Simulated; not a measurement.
# O4Se2Sm4, PBE: a self-consistent calculation at fixed positions

Program: an electronic-structure code (development build), plane waves with its own PAW datasets. The cell is strained, with displaced atoms. It was generated, and needn't be a real material.

## Input

Lengths are in Å, energies in eV and positions fractional. Keys for the starting density, mixing and convergence are left out.

```yaml
crystal:
  lattice:
    - [6.274762, 3.630981, 0.123043]
    - [-1.974152, 3.427578, 0.228461]
    - [4.031422, 0.513619, 6.885129]
  atoms:
    - { symbol: O, position: [0.353225, 0.309247, 0.618225] }
    - { symbol: O, position: [0.864979, 0.804551, 0.617505] }
    - { symbol: O, position: [0.141191, 0.179452, 0.379261] }
    - { symbol: O, position: [0.644172, 0.690519, 0.375728] }
    - { symbol: Se, position: [0.996995, 0.988136, 0.002895] }
    - { symbol: Se, position: [0.506824, 0.512061, 0.999638] }
    - { symbol: Sm, position: [0.021927, 0.639764, 0.29354] }
    - { symbol: Sm, position: [0.519937, 0.135745, 0.287313] }
    - { symbol: Sm, position: [0.469512, 0.857778, 0.710527] }
    - { symbol: Sm, position: [0.981525, 0.360113, 0.70123] }
kpoints:
  mp_grid: { grid: [3, 5, 3], shift: [0.5, 0.5, 0.5] }
magnetization:
  spin_polarized: false
scf:
  occupations: { method: fermi_dirac }
  lower_state_search: "off"
hamiltonian:
  pseudopotentials: { kind: paw }
  xc: pbe
basis:
  ecutwfc: 420
```

## Result

- Free energy: -46186.3081 eV per cell, -4618.6308 eV per atom (its zero depends on the PAW datasets)
- Energy extrapolated to zero smearing: -46184.8226 eV per cell
- Valence electrons: 120
- k-points at the start of the run: 23
- Spin: not polarised

Electrons near each atom are the smooth valence density's integral over a sphere (radii in Å: O 0.95, Se 1.40, Sm 1.40). The spheres may overlap, only waves up to 11 Å⁻¹ are summed, and the values aren't ionic charges.

| Atom | Electrons |
|---|---|
| O 1 | 5.63 |
| O 2 | 5.64 |
| O 3 | 5.64 |
| O 4 | 5.62 |
| Se 5 | 15.06 |
| Se 6 | 15.07 |
| Sm 7 | 13.70 |
| Sm 8 | 13.68 |
| Sm 9 | 13.66 |
| Sm 10 | 13.72 |

Long-wave Fourier components of the smooth valence density, as its integral over the cell times exp(-iG·r), in electrons:

| h k l | d, Å | Re | Im |
|---|---|---|---|
| 0 0 1 | 6.900 | -1.58 | -0.66 |
| 1 0 1 | 6.510 | -0.47 | 1.39 |
| 1 0 0 | 6.325 | 0.56 | -0.47 |
| 1 0 2 | 3.946 | 0.76 | 0.32 |
| 0 1 0 | 3.905 | 0.26 | 2.38 |
| 1 0 -1 | 3.824 | -2.29 | 1.15 |
| 0 1 -1 | 3.674 | 0.40 | 2.66 |
| 2 0 1 | 3.623 | -7.38 | -1.53 |
| 1 -1 1 | 3.460 | -3.76 | -0.52 |
| 1 1 0 | 3.457 | -6.59 | -0.92 |
| 0 0 2 | 3.450 | -8.66 | -1.12 |
| 2 0 2 | 3.255 | 16.0 | -1.79 |
| 1 1 1 | 3.248 | 54.0 | 0.55 |
| 1 -1 0 | 3.204 | 13.7 | -0.85 |

This state isn't known to be the ground state.
